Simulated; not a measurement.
# Eu2Ru2, PBE with spin-orbit coupling: a self-consistent calculation at fixed positions

Program: an electronic-structure code (development build), plane waves with its own PAW datasets. The cell is a known structure type with other elements put in, at an estimated volume. It was generated, and needn't be a real material.

## Input

Lengths are in Å, energies in eV and positions fractional. Keys for the starting density, mixing and convergence are left out.

```yaml
crystal:
  lattice:
    - [2.70092139, 5.40184278, 2.70092139]
    - [2.70092139, 0.0, 2.70092139]
    - [-2.70092139, 0.0, 2.70092139]
  atoms:
    - { symbol: Eu, position: [0.0, 0.0, 0.0], spin: 7, spin_axis: [0.40825, 0.8165, 0.40825] }
    - { symbol: Eu, position: [0.5, 0.0, 0.5], spin: 7, spin_axis: [0.40825, 0.8165, 0.40825] }
    - { symbol: Ru, position: [0.0, 0.5, 0.5], spin: 2, spin_axis: [0.40825, 0.8165, 0.40825] }
    - { symbol: Ru, position: [0.5, 0.5, 0.0], spin: 2, spin_axis: [0.40825, 0.8165, 0.40825] }
kpoints:
  mp_grid: { grid: [4, 6, 5], shift: [0.0, 0.5, 0.5] }
magnetization:
  noncollinear: true
  spin_orbit: true
scf:
  occupations: { method: fermi_dirac, width: 0.0128 }
hamiltonian:
  pseudopotentials: { kind: paw_fr }
  xc: pbe
basis:
  ecutwfc: 420
```

## Result

- Free energy: -29308.8308 eV per cell, -7327.2077 eV per atom (its zero depends on the PAW datasets)
- Energy extrapolated to zero smearing: -29308.8281 eV per cell
- Valence electrons: 66
- k-points at the start of the run: 36
- Spin: spinor wavefunctions
- Total spin moment of the cell: about (-2.0, 11.0, -2.0) μB

Electrons near each atom are the smooth valence density's integral over a sphere (radii in Å: Eu 1.40, Ru 1.40). The spheres may overlap, only waves up to 11 Å⁻¹ are summed, and the values aren't ionic charges. The spin moments are the program's own, under a smooth weight round each atom that overlaps its neighbours', so an atom can show some of a neighbour's spin and they needn't add up to the total.

| Atom | Electrons | Spin moment (x, y, z), μB |
|---|---|---|
| Eu 1 | 15.21 | -1.05, 5.80, -1.05 |
| Eu 2 | 15.21 | -1.05, 5.80, -1.05 |
| Ru 3 | 15.33 | 0.11, -0.63, 0.11 |
| Ru 4 | 15.33 | 0.11, -0.63, 0.11 |

Long-wave Fourier components of the smooth valence density, as its integral over the cell times exp(-iG·r), in electrons:

| h k l | d, Å | Re | Im |
|---|---|---|---|
| 0 1 0 | 3.119 | -0.14 | 0.00 |
| 1 0 1 | 3.119 | -0.14 | 0.00 |
| 1 0 -1 | 3.119 | -0.14 | 0.00 |
| 2 1 0 | 3.119 | -0.13 | 0.00 |
| 1 1 1 | 2.701 | 34.9 | 0.00 |
| 1 1 -1 | 2.701 | 34.9 | 0.00 |
| 2 0 0 | 2.701 | 34.9 | 0.00 |
| 0 0 2 | 1.910 | 21.6 | 0.00 |
| 1 -1 1 | 1.910 | 21.6 | 0.00 |
| 1 -1 -1 | 1.910 | 21.6 | 0.00 |
| 2 2 0 | 1.910 | 21.6 | 0.00 |
| 3 1 1 | 1.910 | 21.6 | 0.00 |
| 3 1 -1 | 1.910 | 21.6 | 0.00 |
| 0 1 2 | 1.629 | 0.13 | 0.00 |

This state isn't known to be the ground state.
